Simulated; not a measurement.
# LaRbGa2, PBE: a self-consistent calculation at fixed positions

Program: an electronic-structure code (development build), plane waves with its own PAW datasets. The cell is a known structure type with other elements put in, then strained and with its atoms displaced. It was generated, and needn't be a real material.

## Input

Lengths are in Å, energies in eV and positions fractional. Keys for the starting density, mixing and convergence are left out.

```yaml
crystal:
  lattice:
    - [4.017764, -0.033402, -0.015771]
    - [-2.037809, 3.471012, -0.004515]
    - [-0.008329, -2.32794, 7.163945]
  atoms:
    - { symbol: La, position: [0.476106, 0.981516, 0.497829] }
    - { symbol: Rb, position: [0.020555, 0.99068, 0.003171] }
    - { symbol: Ga, position: [0.249383, 0.469441, 0.66452] }
    - { symbol: Ga, position: [0.763966, 0.552617, 0.338867] }
kpoints:
  mp_grid: { grid: [5, 6, 3], shift: [0.0, 0.0, 0.0] }
magnetization:
  spin_polarized: false
scf:
  occupations: { method: fermi_dirac }
  lower_state_search: "off"
hamiltonian:
  pseudopotentials: { kind: paw }
  xc: pbe
basis:
  ecutwfc: 420
```

## Result

- Free energy: -17079.7037 eV per cell, -4269.9259 eV per atom (its zero depends on the PAW datasets)
- Energy extrapolated to zero smearing: -17079.6605 eV per cell
- Valence electrons: 46
- k-points at the start of the run: 46
- Spin: not polarised

Electrons near each atom are the smooth valence density's integral over a sphere (radii in Å: La 1.40, Rb 1.40, Ga 1.40). The spheres may overlap, only waves up to 11 Å⁻¹ are summed, and the values aren't ionic charges.

| Atom | Electrons |
|---|---|
| La 1 | 8.88 |
| Rb 2 | 7.52 |
| Ga 3 | 12.32 |
| Ga 4 | 12.35 |

Long-wave Fourier components of the smooth valence density, as its integral over the cell times exp(-iG·r), in electrons:

| h k l | d, Å | Re | Im |
|---|---|---|---|
| 0 0 1 | 7.155 | -14.1 | -0.14 |
| 0 0 2 | 3.578 | 1.17 | 0.15 |
| 1 -1 0 | 3.454 | 4.04 | -0.97 |
| 0 1 -1 | 3.414 | 5.48 | -0.47 |
| 1 0 0 | 3.399 | 0.88 | -1.38 |
| 1 -1 1 | 3.323 | -8.76 | -1.05 |
| 1 0 -1 | 3.292 | -7.45 | 0.69 |
| 0 1 0 | 3.281 | -9.08 | 2.11 |
| 1 -1 -1 | 2.935 | 20.7 | -0.11 |
| 0 1 -2 | 2.914 | 19.7 | 0.12 |
| 1 0 1 | 2.887 | 22.3 | -0.79 |
| 1 -1 2 | 2.708 | 13.4 | -0.94 |
| 1 0 -2 | 2.702 | 15.1 | -1.03 |
| 0 1 1 | 2.682 | 12.6 | -1.25 |

This state isn't known to be the ground state.
